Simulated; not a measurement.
# O7As2B2, r2SCAN: a self-consistent calculation at fixed positions

Program: an electronic-structure code (development build), plane waves with its own PAW datasets. The cell is a crystal's, with a point defect. It was generated, and needn't be a real material.

## Input

Lengths are in Å, energies in eV and positions fractional. Keys for the starting density, mixing and convergence are left out.

```yaml
crystal:
  lattice:
    - [-2.288033, 6.892197, 3.425844]
    - [4.578601, -0.03679, 0.073997]
    - [2.214453, 2.250968, -3.382778]
  atoms:
    - { symbol: O, position: [0.697317, 0.294438, 0.442298] }
    - { symbol: O, position: [0.37215, 0.166194, 0.624877] }
    - { symbol: O, position: [0.853743, 0.132676, 0.132405] }
    - { symbol: O, position: [0.436585, 0.018267, 0.116749] }
    - { symbol: O, position: [0.93474, 0.96622, 0.67666] }
    - { symbol: O, position: [0.010854, 0.580104, 0.274716] }
    - { symbol: O, position: [0.513706, 0.579873, 0.81188] }
    - { symbol: As, position: [0.005987, 0.985691, 0.005816] }
    - { symbol: As, position: [0.508823, 0.024558, 0.475926] }
    - { symbol: B, position: [0.381044, 0.255467, 0.885463] }
    - { symbol: B, position: [0.881695, 0.284392, 0.370103] }
kpoints:
  mp_grid: { grid: [3, 5, 5], shift: [0.0, 0.0, 0.0] }
magnetization:
  spin_polarized: true
scf:
  occupations: { method: fermi_dirac }
hamiltonian:
  pseudopotentials: { kind: paw }
  xc: r2scan
total_charge: 1
basis:
  ecutwfc: 500
```

## Result

- Free energy: -14023.9787 eV per cell, -1274.9072 eV per atom (its zero depends on the PAW datasets)
- Energy extrapolated to zero smearing: -14023.9771 eV per cell
- Valence electrons: 77
- k-points at the start of the run: 38
- Spin: collinear
- Total spin moment of the cell: about 1.0 μB

Electrons near each atom are the smooth valence density's integral over a sphere (radii in Å: O 0.95, As 1.40, B 1.15). The spheres may overlap, only waves up to 11 Å⁻¹ are summed, and the values aren't ionic charges. The spin moments are the program's own, from other spheres that don't overlap.

| Atom | Electrons | Spin moment, μB |
|---|---|---|
| O 1 | 5.92 | 0.02 |
| O 2 | 5.92 | 0.01 |
| O 3 | 5.76 | 0.19 |
| O 4 | 5.97 | 0.02 |
| O 5 | 5.82 | 0.17 |
| O 6 | 6.02 | 0.04 |
| O 7 | 5.72 | 0.01 |
| As 8 | 15.68 | 0.04 |
| As 9 | 15.98 | 0.00 |
| B 10 | 4.99 | 0.01 |
| B 11 | 4.63 | 0.00 |

Long-wave Fourier components of the smooth valence density, as its integral over the cell times exp(-iG·r), in electrons:

| h k l | d, Å | Re | Im |
|---|---|---|---|
| 1 0 0 | 7.642 | -2.31 | 6.35 |
| 0 0 1 | 4.073 | -2.01 | -3.33 |
| 1 -1 0 | 3.973 | -3.25 | -7.22 |
| 0 1 0 | 3.865 | 27.2 | -11.3 |
| 0 1 1 | 3.863 | -0.03 | 6.70 |
| 2 0 0 | 3.821 | 33.7 | 13.4 |
| 1 0 1 | 3.786 | 22.9 | -10.5 |
| 1 -1 -1 | 3.750 | 21.7 | -15.2 |
| 1 0 -1 | 3.429 | 13.0 | 2.91 |
| 2 -1 0 | 3.261 | 11.2 | 3.43 |
| 1 1 1 | 3.208 | 18.2 | 1.17 |
| 1 1 0 | 3.090 | 4.05 | 5.38 |
| 2 -1 -1 | 3.023 | -2.65 | 2.86 |
| 2 0 1 | 2.969 | 3.02 | 3.94 |

This state isn't known to be the ground state.
